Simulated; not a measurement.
# O3PbTi, r2SCAN: a self-consistent calculation at fixed positions

Program: an electronic-structure code (development build), plane waves with its own PAW datasets. The cell is strained, with displaced atoms. It was generated, and needn't be a real material.

## Input

Lengths are in Å, energies in eV and positions fractional. Keys for the starting density, mixing and convergence are left out.

```yaml
crystal:
  lattice:
    - [3.94205684, 0.03807744, 0.03089706]
    - [0.03807744, 3.99666256, 0.0366491]
    - [0.0327245, 0.03881674, 4.18904644]
  atoms:
    - { symbol: O, position: [0.47939344, 0.97932247, 0.59431868] }
    - { symbol: O, position: [0.98554697, 0.4999508, 0.61213412] }
    - { symbol: O, position: [0.51823356, 0.49100844, 0.13953007] }
    - { symbol: Pb, position: [0.97947173, 0.02619243, 0.02246021] }
    - { symbol: Ti, position: [0.52113261, 0.50539461, 0.52143455] }
kpoints:
  mp_grid: { grid: [5, 5, 4], shift: [0.0, 0.0, 0.5] }
magnetization:
  spin_polarized: false
scf:
  occupations: { method: fermi_dirac }
  lower_state_search: "off"
hamiltonian:
  pseudopotentials: { kind: paw }
  xc: r2scan
basis:
  ecutwfc: 500
```

## Result

- Free energy: -16135.1933 eV per cell, -3227.0387 eV per atom (its zero depends on the PAW datasets)
- Energy extrapolated to zero smearing: -16135.1933 eV per cell
- Valence electrons: 44
- k-points at the start of the run: 50
- Spin: not polarised

Electrons near each atom are the smooth valence density's integral over a sphere (radii in Å: O 0.95, Pb 1.40, Ti 1.40). The spheres may overlap, only waves up to 11 Å⁻¹ are summed, and the values aren't ionic charges.

| Atom | Electrons |
|---|---|
| O 1 | 5.70 |
| O 2 | 5.73 |
| O 3 | 5.87 |
| Pb 4 | 11.75 |
| Ti 5 | 12.59 |

Long-wave Fourier components of the smooth valence density, as the integral over the cell of the density times exp(-iG·r), in electrons:

| h k l | d, Å | Re | Im |
|---|---|---|---|
| 0 0 1 | 4.188 | -4.26 | 2.12 |
| 0 1 0 | 3.996 | -4.51 | -0.83 |
| 1 0 0 | 3.941 | -4.31 | 2.73 |
| 0 1 1 | 2.918 | 10.2 | -0.98 |
| 1 0 1 | 2.893 | 11.8 | 2.33 |
| 0 1 -1 | 2.865 | 11.5 | -3.04 |
| 1 0 -1 | 2.848 | 10.8 | -1.38 |
| 1 1 0 | 2.833 | 9.54 | -3.20 |
| 1 -1 0 | 2.780 | 8.93 | 0.18 |
| 1 1 1 | 2.373 | 8.84 | -5.71 |
| 1 1 -1 | 2.321 | 7.16 | 8.90 |
| 1 -1 -1 | 2.318 | 7.61 | 9.19 |
| 1 -1 1 | 2.314 | 7.66 | -5.23 |
| 0 0 2 | 2.094 | 10.4 | -12.1 |

This state isn't known to be the ground state.
